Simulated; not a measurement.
# Rb2PdCl4, PBE +U: a self-consistent calculation at fixed positions

Program: an electronic-structure code (development build), plane waves with its own PAW datasets. The cell is a known structure type with other elements put in, then strained and with its atoms displaced. It was generated, and needn't be a real material.

## Input

Lengths are in Å, energies in eV and positions fractional. Keys for the starting density, mixing and convergence are left out.

```yaml
crystal:
  lattice:
    - [7.603487, 0.046654, 0.157065]
    - [0.046654, 7.31969, 0.017213]
    - [0.099104, 0.010861, 4.796585]
  atoms:
    - { symbol: Rb, position: [0.999007, 0.503899, 0.513658] }
    - { symbol: Rb, position: [0.497361, 0.003906, 0.498675] }
    - { symbol: Pd, position: [0.991521, 0.993989, 0.996006] }
    - { symbol: Cl, position: [0.217805, 0.220551, 0.002311] }
    - { symbol: Cl, position: [0.77951, 0.218022, 0.003899] }
    - { symbol: Cl, position: [0.775447, 0.785372, 0.000676] }
    - { symbol: Cl, position: [0.218851, 0.781256, 0.001098] }
kpoints:
  mp_grid: { grid: [3, 3, 4], shift: [0.0, 0.0, 0.5] }
magnetization:
  spin_polarized: false
scf:
  occupations: { method: fermi_dirac }
  lower_state_search: "off"
hamiltonian:
  pseudopotentials: { kind: paw }
  xc: pbe
  hubbard:
    projectors: all-electron-ortho-atomic
    sites: [{ species: Pd, l: d, u_eff: 3.01 }]
basis:
  ecutwfc: 420
```

## Result

- Free energy: -17834.3030 eV per cell, -2547.7576 eV per atom (its zero depends on the PAW datasets)
- Energy extrapolated to zero smearing: -17834.3030 eV per cell
- Valence electrons: 64
- k-points at the start of the run: 18
- Spin: not polarised

Electrons near each atom are the smooth valence density's integral over a sphere (radii in Å: Rb 1.40, Pd 1.40, Cl 1.28). The spheres may overlap, only waves up to 11 Å⁻¹ are summed, and the values aren't ionic charges.

| Atom | Electrons |
|---|---|
| Rb 1 | 7.43 |
| Rb 2 | 7.43 |
| Pd 3 | 17.41 |
| Cl 4 | 6.19 |
| Cl 5 | 6.24 |
| Cl 6 | 6.26 |
| Cl 7 | 6.23 |

Eigenvalues of the Hubbard occupation matrices (for one spin):

- Pd 3 4d: 0.55 0.98 0.99 0.99 0.99

Long-wave Fourier components of the smooth valence density, as its integral over the cell times exp(-iG·r), in electrons:

| h k l | d, Å | Re | Im |
|---|---|---|---|
| 1 0 0 | 7.598 | 21.4 | 0.84 |
| 0 1 0 | 7.319 | 21.6 | 0.56 |
| 1 1 0 | 5.304 | 2.80 | 1.64 |
| 1 -1 0 | 5.239 | 2.89 | 0.18 |
| 0 0 1 | 4.793 | 24.1 | 0.59 |
| 1 0 1 | 4.132 | 17.6 | 1.67 |
| 0 1 1 | 4.018 | 17.4 | 0.26 |
| 0 1 -1 | 4.002 | 17.7 | 0.71 |
| 1 0 -1 | 3.981 | 17.2 | 0.00 |
| 2 0 0 | 3.799 | 6.88 | 1.23 |
| 0 2 0 | 3.660 | 7.12 | 0.76 |
| 1 1 1 | 3.614 | 23.7 | 0.98 |
| 1 -1 1 | 3.582 | 23.7 | 0.86 |
| 1 1 -1 | 3.501 | 23.3 | 1.21 |

This state isn't known to be the ground state.
